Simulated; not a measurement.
# BRh3Dy, PBE: a self-consistent calculation at fixed positions

Program: an electronic-structure code (development build), plane waves with its own PAW datasets. The cell is strained, with displaced atoms. It was generated, and needn't be a real material.

## Input

Lengths are in Å, energies in eV and positions fractional. Keys for the starting density, mixing and convergence are left out.

```yaml
crystal:
  lattice:
    - [4.279087, -0.010043, -0.023372]
    - [-0.010043, 4.264518, -0.03057]
    - [-0.023372, -0.03057, 4.190602]
  atoms:
    - { symbol: B, position: [0.541795, 0.475178, 0.474221] }
    - { symbol: Rh, position: [0.018922, 0.536872, 0.475694], spin: 1, spin_axis: [0.36702, -0.66233, -0.65316] }
    - { symbol: Rh, position: [0.517115, 0.035289, 0.47928], spin: 1, spin_axis: [0.04906, 0.87155, -0.48785] }
    - { symbol: Rh, position: [0.502383, 0.508467, 0.998308], spin: 1, spin_axis: [0.03145, -0.48687, -0.87291] }
    - { symbol: Dy, position: [0.023807, 0.967786, 0.016606], spin: 5, spin_axis: [-0.2183, 0.96527, 0.14351] }
kpoints:
  mp_grid: { grid: [4, 4, 4], shift: [0.0, 0.5, 0.0] }
magnetization:
  noncollinear: true
  spin_orbit: false
scf:
  occupations: { method: fermi_dirac, width: 0.0157 }
hamiltonian:
  pseudopotentials: { kind: paw }
  xc: pbe
basis:
  ecutwfc: 420
```

## Result

- Free energy: -29972.7080 eV per cell, -5994.5416 eV per atom (its zero depends on the PAW datasets)
- Energy extrapolated to zero smearing: -29972.7057 eV per cell
- Valence electrons: 74
- k-points at the start of the run: 64
- Spin: spinor wavefunctions
- Total spin moment of the cell: about (-1.2, 5.5, 0.6) μB

Electrons near each atom are the smooth valence density's integral over a sphere (radii in Å: B 1.15, Rh 1.40, Dy 1.40). The spheres may overlap, only waves up to 11 Å⁻¹ are summed, and the values aren't ionic charges. The spin moments are the program's own, under a smooth weight round each atom that overlaps its neighbours', so an atom can show some of a neighbour's spin and they needn't add up to the total.

| Atom | Electrons | Spin moment (x, y, z), μB |
|---|---|---|
| B 1 | 3.50 | -0.01, 0.03, 0.00 |
| Rh 2 | 16.40 | -0.05, 0.21, 0.02 |
| Rh 3 | 16.47 | -0.05, 0.24, 0.03 |
| Rh 4 | 16.43 | -0.04, 0.19, 0.02 |
| Dy 5 | 17.90 | -0.99, 4.59, 0.51 |

Long-wave Fourier components of the smooth valence density, as its integral over the cell times exp(-iG·r), in electrons:

| h k l | d, Å | Re | Im |
|---|---|---|---|
| 1 0 0 | 4.279 | -0.12 | -1.72 |
| 0 1 0 | 4.264 | -0.23 | 3.61 |
| 0 0 1 | 4.190 | 0.23 | -5.55 |
| 1 -1 0 | 3.028 | 2.39 | -7.05 |
| 1 1 0 | 3.013 | 4.35 | 7.01 |
| 0 1 -1 | 3.011 | 2.47 | 4.21 |
| 1 0 -1 | 3.010 | 3.10 | -0.53 |
| 1 0 1 | 2.977 | 2.72 | -3.36 |
| 0 1 1 | 2.967 | 3.02 | 2.30 |
| 1 1 -1 | 2.467 | 34.0 | -6.97 |
| 1 -1 1 | 2.457 | 34.4 | 0.47 |
| 1 -1 -1 | 2.451 | 35.7 | -2.24 |
| 1 1 1 | 2.426 | 35.1 | -4.56 |
| 2 0 0 | 2.139 | 31.0 | -6.58 |

This state isn't known to be the ground state. An open f shell has many self-consistent states, and a run often ends in a higher one.
